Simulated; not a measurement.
# DyZr7O16, r2SCAN +U: a self-consistent calculation at fixed positions

Program: an electronic-structure code (development build), plane waves with its own PAW datasets. The cell is a crystal's, with a point defect. It was generated, and needn't be a real material.

## Input

Lengths are in Å, energies in eV and positions fractional. Keys for the starting density, mixing and convergence are left out.

```yaml
crystal:
  lattice:
    - [0.0, 5.07599074, 5.07599074]
    - [5.07599074, 0.0, 5.07599074]
    - [5.07599074, 5.07599074, 0.0]
  atoms:
    - { symbol: Dy, position: [0.0, 0.0, 0.0], spin: 4.0 }
    - { symbol: Zr, position: [0.0, 0.0, 0.5] }
    - { symbol: Zr, position: [0.0, 0.5, 0.0] }
    - { symbol: Zr, position: [0.0, 0.5, 0.5] }
    - { symbol: Zr, position: [0.5, 0.0, 0.0] }
    - { symbol: Zr, position: [0.5, 0.0, 0.5] }
    - { symbol: Zr, position: [0.5, 0.5, 0.0] }
    - { symbol: Zr, position: [0.5, 0.5, 0.5] }
    - { symbol: O, position: [0.129409279, 0.129409279, 0.129409279] }
    - { symbol: O, position: [0.129409279, 0.129409279, 0.611772162] }
    - { symbol: O, position: [0.129409279, 0.611772162, 0.129409279] }
    - { symbol: O, position: [0.125, 0.625, 0.625] }
    - { symbol: O, position: [0.611772162, 0.129409279, 0.129409279] }
    - { symbol: O, position: [0.625, 0.125, 0.625] }
    - { symbol: O, position: [0.625, 0.625, 0.125] }
    - { symbol: O, position: [0.625, 0.625, 0.625] }
    - { symbol: O, position: [0.375, 0.375, 0.375] }
    - { symbol: O, position: [0.375, 0.375, 0.875] }
    - { symbol: O, position: [0.375, 0.875, 0.375] }
    - { symbol: O, position: [0.388227838, 0.870590721, 0.870590721] }
    - { symbol: O, position: [0.875, 0.375, 0.375] }
    - { symbol: O, position: [0.870590721, 0.388227838, 0.870590721] }
    - { symbol: O, position: [0.870590721, 0.870590721, 0.388227838] }
    - { symbol: O, position: [0.870590721, 0.870590721, 0.870590721] }
kpoints:
  mp_grid: { grid: [3, 3, 3], shift: [0.0, 0.0, 0.0] }
magnetization:
  spin_polarized: true
scf:
  occupations: { method: gaussian, width: 0.0779 }
hamiltonian:
  pseudopotentials: { kind: paw }
  xc: r2scan
  hubbard:
    projectors: all-electron-ortho-atomic
    sites: [{ species: Dy, l: f, u_eff: 4.22 }]
basis:
  ecutwfc: 500
total_charge: -2
```

## Result

- Free energy: -49096.1396 eV per cell, -2045.6725 eV per atom (its zero depends on the PAW datasets)
- Energy extrapolated to zero smearing: -49096.1239 eV per cell
- Valence electrons: 202
- k-points at the start of the run: 14 (the crystal's symmetry wasn't imposed)
- Spin: collinear

Electrons near each atom are the smooth valence density's integral over a sphere (radii in Å: Dy 1.40, Zr 1.40, O 0.95). The spheres may overlap, only waves up to 11 Å⁻¹ are summed, and the values aren't ionic charges. The spin moments are the program's own, from other spheres that don't overlap.

| Atom | Electrons | Spin moment, μB |
|---|---|---|
| Dy 1 | 18.12 | 4.93 |
| Zr 2 | 10.31 | -0.06 |
| Zr 3 | 10.31 | -0.06 |
| Zr 4 | 10.31 | -0.06 |
| Zr 5 | 10.31 | -0.06 |
| Zr 6 | 10.31 | -0.06 |
| Zr 7 | 10.31 | -0.06 |
| Zr 8 | 10.26 | -0.02 |
| O 9 | 5.88 | 0.00 |
| O 10 | 5.88 | 0.00 |
| O 11 | 5.88 | 0.00 |
| O 12 | 5.87 | 0.00 |
| O 13 | 5.88 | 0.00 |
| O 14 | 5.87 | 0.00 |
| O 15 | 5.87 | 0.00 |
| O 16 | 5.87 | 0.00 |
| O 17 | 5.87 | 0.00 |
| O 18 | 5.87 | 0.00 |
| O 19 | 5.87 | 0.00 |
| O 20 | 5.88 | 0.00 |
| O 21 | 5.87 | 0.00 |
| O 22 | 5.88 | 0.00 |
| O 23 | 5.88 | 0.00 |
| O 24 | 5.88 | 0.00 |

Eigenvalues of the Hubbard occupation matrices (spin up; spin down):

- Dy 1 4f: 1.00 1.00 1.00 1.00 1.00 1.00 1.00; 0.01 0.01 0.01 0.01 0.04 1.00 1.00

Long-wave Fourier components of the smooth valence density, as its integral over the cell times exp(-iG·r), in electrons:

| h k l | d, Å | Re | Im |
|---|---|---|---|
| 0 0 1 | 5.861 | 6.36 | 0.00 |
| 0 1 0 | 5.861 | 6.36 | 0.00 |
| 1 0 0 | 5.861 | 6.36 | 0.00 |
| 1 1 1 | 5.861 | 6.36 | 0.00 |
| 0 1 1 | 5.076 | 5.07 | 0.00 |
| 1 0 1 | 5.076 | 5.06 | 0.00 |
| 1 1 0 | 5.076 | 5.06 | 0.00 |
| 0 1 -1 | 3.589 | 7.24 | 0.00 |
| 1 0 -1 | 3.589 | 7.24 | 0.00 |
| 1 1 2 | 3.589 | 7.24 | 0.00 |
| 1 2 1 | 3.589 | 7.24 | 0.00 |
| 1 -1 0 | 3.589 | 7.24 | 0.00 |
| 2 1 1 | 3.589 | 7.24 | 0.00 |
| 0 1 2 | 3.061 | 6.50 | 0.00 |

This state isn't known to be the ground state. An open f shell has many self-consistent states, and a run often ends in a higher one.
